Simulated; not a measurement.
# NiN2Br2, HSE06: a self-consistent calculation at fixed positions

Program: an electronic-structure code (development build), plane waves with its own PAW datasets. The cell is a known structure type with other elements put in, at an estimated volume. It was generated, and needn't be a real material.

## Input

Lengths are in Å, energies in eV and positions fractional. Keys for the starting density, mixing and convergence are left out.

```yaml
crystal:
  lattice:
    - [4.078832, 4.078832, 0.0]
    - [4.078832, -4.078832, 0.0]
    - [0.0, 0.0, -3.940486]
  atoms:
    - { symbol: Ni, position: [0.0, 0.0, 0.0], spin: 2.0 }
    - { symbol: "N", position: [0.25, 0.75, 0.0], spin: 0.0 }
    - { symbol: "N", position: [0.75, 0.25, 0.0], spin: 0.0 }
    - { symbol: Br, position: [0.233, 0.233, 0.5], spin: 0.0 }
    - { symbol: Br, position: [0.767, 0.767, 0.5], spin: 0.0 }
kpoints:
  mp_grid: { grid: [3, 3, 5], shift: [0, 0, 0] }
magnetization:
  spin_polarized: true
scf:
  occupations: { method: fermi_dirac }
hamiltonian:
  pseudopotentials: { kind: paw }
  xc: hse06
basis:
  ecutwfc: 420
```

## Result

- Free energy: -12167.9525 eV per cell, -2433.5905 eV per atom (its zero depends on the PAW datasets)
- Energy extrapolated to zero smearing: -12167.9524 eV per cell
- Valence electrons: 42
- k-points at the start of the run: 12
- Spin: collinear
- Total spin moment of the cell: about -4.0 μB

Electrons near each atom are the smooth valence density's integral over a sphere (radii in Å: Ni 1.38, N 1.02, Br 1.40). The spheres may overlap, only waves up to 11 Å⁻¹ are summed, and the values aren't ionic charges. The spin moments are the program's own, from other spheres that don't overlap.

| Atom | Electrons | Spin moment, μB |
|---|---|---|
| Ni 1 | 17.08 | 1.40 |
| N 2 | 4.12 | -2.06 |
| N 3 | 4.12 | -2.06 |
| Br 4 | 5.98 | -0.06 |
| Br 5 | 5.98 | -0.06 |

Long-wave Fourier components of the smooth valence density, as its integral over the cell times exp(-iG·r), in electrons:

| h k l | d, Å | Re | Im |
|---|---|---|---|
| 0 1 0 | 5.768 | 17.5 | 0.00 |
| 1 0 0 | 5.768 | 17.5 | 0.00 |
| 1 1 0 | 4.079 | 14.1 | 0.00 |
| 1 -1 0 | 4.079 | 15.9 | 0.00 |
| 0 0 1 | 3.941 | 13.9 | 0.00 |
| 0 1 1 | 3.254 | 13.2 | 0.00 |
| 0 1 -1 | 3.254 | 13.2 | 0.00 |
| 1 0 1 | 3.254 | 13.2 | 0.00 |
| 1 0 -1 | 3.254 | 13.2 | 0.00 |
| 0 2 0 | 2.884 | 2.04 | 0.00 |
| 2 0 0 | 2.884 | 2.04 | 0.00 |
| 1 1 1 | 2.834 | 24.0 | 0.00 |
| 1 1 -1 | 2.834 | 24.0 | 0.00 |
| 1 -1 1 | 2.834 | 2.05 | 0.00 |

This state isn't known to be the ground state.
